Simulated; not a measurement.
# TmCd2Co3, a composed functional: a self-consistent calculation at fixed positions

Program: an electronic-structure code (development build), plane waves with its own PAW datasets. The cell is a known structure type with other elements put in, at an estimated volume. It was generated, and needn't be a real material.

## Input

Lengths are in Å, energies in eV and positions fractional. Keys for the starting density, mixing and convergence are left out.

```yaml
crystal:
  lattice:
    - [2.83142529, 4.90416995, 0.0]
    - [-2.83142529, 4.90416995, 0.0]
    - [0.0, 0.0, 3.42539548]
  atoms:
    - { symbol: Tm, position: [0.0, 0.0, 0.0] }
    - { symbol: Cd, position: [0.3333, 0.3334, 0.0] }
    - { symbol: Cd, position: [0.6666, 0.6667, 0.0] }
    - { symbol: Co, position: [0.5, 0.5, 0.5] }
    - { symbol: Co, position: [0.5, 0.0, 0.5] }
    - { symbol: Co, position: [0.0, 0.5, 0.5] }
kpoints:
  mp_grid: { grid: [2, 2, 3], shift: [0, 0, 0] }
magnetization:
  spin_polarized: false
scf:
  occupations: { method: cold, width: 0.0111 }
hamiltonian:
  pseudopotentials: { kind: paw }
  xc:
    exchange: pbe
    correlation: pbe
    exx: [{ coeff: 0.233, omega: 0.635 }, { coeff: 0.067 }]
basis:
  ecutwfc: 420
```

## Result

The hybrid ran on the mesh above. Its free energy and density were then corrected to a 4×4×5 mesh, by adding the change that a PBE run showed between the two meshes.

- Free energy: -44790.5451 eV per cell, -7465.0909 eV per atom (its zero depends on the PAW datasets)
- Valence electrons: 114
- k-points at the start of the run: 6
- Spin: not polarised

Electrons near each atom are the smooth valence density's integral over a sphere (radii in Å: Tm 1.40, Cd 1.40, Co 1.39). The spheres may overlap, only waves up to 11 Å⁻¹ are summed, and the values aren't ionic charges.

| Atom | Electrons |
|---|---|
| Tm 1 | 20.66 |
| Cd 2 | 19.45 |
| Cd 3 | 19.45 |
| Co 4 | 16.98 |
| Co 5 | 16.96 |
| Co 6 | 16.96 |

Long-wave Fourier components of the smooth valence density, as its integral over the cell times exp(-iG·r), in electrons:

| h k l | d, Å | Re | Im |
|---|---|---|---|
| 0 1 0 | 4.904 | -12.8 | 0.01 |
| 1 0 0 | 4.904 | -12.8 | -0.01 |
| 1 1 0 | 4.904 | -12.8 | 0.00 |
| 0 0 1 | 3.425 | 5.54 | 0.00 |
| 1 -1 0 | 2.831 | 28.7 | 0.02 |
| 1 2 0 | 2.831 | 28.7 | -0.01 |
| 2 1 0 | 2.831 | 28.7 | 0.01 |
| 0 1 1 | 2.808 | 14.5 | 0.00 |
| 0 1 -1 | 2.808 | 14.5 | 0.00 |
| 1 0 1 | 2.808 | 14.5 | 0.00 |
| 1 0 -1 | 2.808 | 14.5 | 0.00 |
| 1 1 1 | 2.808 | 14.5 | 0.00 |
| 1 1 -1 | 2.808 | 14.5 | 0.00 |
| 0 2 0 | 2.452 | 36.0 | 0.01 |

This state isn't known to be the ground state.
